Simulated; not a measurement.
# H2Hf, PBE: a self-consistent calculation at fixed positions

Program: an electronic-structure code (development build), plane waves with its own PAW datasets. The cell is strained, with displaced atoms. It was generated, and needn't be a real material.

## Input

Lengths are in Å, energies in eV and positions fractional. Keys for the starting density, mixing and convergence are left out.

```yaml
crystal:
  lattice:
    - [-1.752472, 1.809101, 2.258932]
    - [1.758186, -1.791235, 2.24924]
    - [1.730043, 1.768806, -2.244683]
  atoms:
    - { symbol: H, position: [0.648317, 0.211618, 0.425693] }
    - { symbol: H, position: [0.274176, 0.82101, 0.538916] }
    - { symbol: Hf, position: [0.951202, 0.970468, 0.975552] }
kpoints:
  mp_grid: { grid: [6, 6, 7], shift: [0.5, 0.5, 0.0] }
magnetization:
  spin_polarized: false
scf:
  occupations: { method: fermi_dirac }
  lower_state_search: "off"
hamiltonian:
  pseudopotentials: { kind: paw }
  xc: pbe
basis:
  ecutwfc: 420
```

## Result

- Free energy: -15754.2514 eV per cell, -5251.4171 eV per atom (its zero depends on the PAW datasets)
- Energy extrapolated to zero smearing: -15754.2381 eV per cell
- Valence electrons: 28
- k-points at the start of the run: 126
- Spin: not polarised

Electrons near each atom are the smooth valence density's integral over a sphere (radii in Å: H 0.66, Hf 1.40). The spheres may overlap, only waves up to 11 Å⁻¹ are summed, and the values aren't ionic charges.

| Atom | Electrons |
|---|---|
| H 1 | 0.72 |
| H 2 | 0.72 |
| Hf 3 | 24.04 |

Long-wave Fourier components of the smooth valence density, as its integral over the cell times exp(-iG·r), in electrons:

| h k l | d, Å | Re | Im |
|---|---|---|---|
| 1 0 0 | 2.813 | 15.3 | 4.87 |
| 0 1 -1 | 2.792 | 16.5 | 0.53 |
| 0 1 0 | 2.762 | 16.5 | 2.98 |
| 1 0 -1 | 2.755 | 16.2 | 2.49 |
| 1 -1 0 | 2.514 | 14.0 | 1.43 |
| 0 0 1 | 2.482 | 13.8 | 2.19 |
| 1 1 -1 | 2.254 | 12.0 | 4.57 |
| 1 -1 1 | 1.789 | 10.7 | 3.16 |
| 1 -1 -1 | 1.744 | 10.8 | -0.16 |
| 2 0 -1 | 1.681 | 9.20 | 4.50 |
| 0 2 -1 | 1.675 | 9.98 | 1.85 |
| 1 1 0 | 1.675 | 8.93 | 4.58 |
| 1 1 -2 | 1.662 | 9.98 | 1.68 |
| 2 -1 0 | 1.511 | 7.42 | 3.42 |

This state isn't known to be the ground state.
